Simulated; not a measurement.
# S2PrCe, ωPBEh: a self-consistent calculation at fixed positions

Program: an electronic-structure code (development build), plane waves with its own PAW datasets. The cell is a known structure type with other elements put in, at an estimated volume. It was generated, and needn't be a real material.

## Input

Lengths are in Å, energies in eV and positions fractional. Keys for the starting density, mixing and convergence are left out.

```yaml
crystal:
  lattice:
    - [2.057983, 3.564528, 0.0]
    - [-2.057983, 3.564528, 0.0]
    - [0.0, 0.0, 6.723048]
  atoms:
    - { symbol: S, position: [0.3333, 0.3334, 0.776] }
    - { symbol: S, position: [0.6667, 0.6666, 0.2542] }
    - { symbol: Pr, position: [0.3333, 0.3334, 0.4126] }
    - { symbol: Ce, position: [0.0, 0.0, 0.0] }
kpoints:
  mp_grid: { grid: [3, 3, 2], shift: [0, 0, 0] }
magnetization:
  spin_polarized: false
scf:
  occupations: { method: fermi_dirac }
hamiltonian:
  pseudopotentials: { kind: paw }
  xc: wpbeh
basis:
  ecutwfc: 420
```

## Result

The hybrid ran on the mesh above. Its free energy and density were then corrected to a 5×5×3 mesh, by adding the change that a PBE run showed between the two meshes.

- Free energy: -15317.6011 eV per cell, -3829.4003 eV per atom (its zero depends on the PAW datasets)
- Valence electrons: 37
- k-points at the start of the run: 8
- Spin: not polarised

Electrons near each atom are the smooth valence density's integral over a sphere (radii in Å: S 1.32, Pr 1.40, Ce 1.40). The spheres may overlap, only waves up to 11 Å⁻¹ are summed, and the values aren't ionic charges.

| Atom | Electrons |
|---|---|
| S 1 | 5.57 |
| S 2 | 5.67 |
| Pr 3 | 10.66 |
| Ce 4 | 9.31 |

Long-wave Fourier components of the smooth valence density, as its integral over the cell times exp(-iG·r), in electrons:

| h k l | d, Å | Re | Im |
|---|---|---|---|
| 0 0 1 | 6.723 | 1.22 | -5.65 |
| 0 1 0 | 3.564 | -1.02 | -6.06 |
| 1 0 0 | 3.564 | -1.02 | -6.06 |
| 1 1 0 | 3.564 | -1.02 | 6.06 |
| 0 0 2 | 3.361 | 1.99 | 6.92 |
| 0 1 1 | 3.149 | 9.50 | 5.43 |
| 0 1 -1 | 3.149 | 4.93 | 2.39 |
| 1 0 1 | 3.149 | 9.50 | 5.43 |
| 1 0 -1 | 3.149 | 4.92 | 2.39 |
| 1 1 1 | 3.149 | 4.92 | -2.39 |
| 1 1 -1 | 3.149 | 9.50 | -5.43 |
| 0 1 2 | 2.446 | 7.09 | -3.72 |
| 0 1 -2 | 2.446 | 0.31 | 0.41 |
| 1 0 2 | 2.446 | 7.08 | -3.72 |

A later search on this cell and these settings reached a lower state, so the state above isn't the ground state.
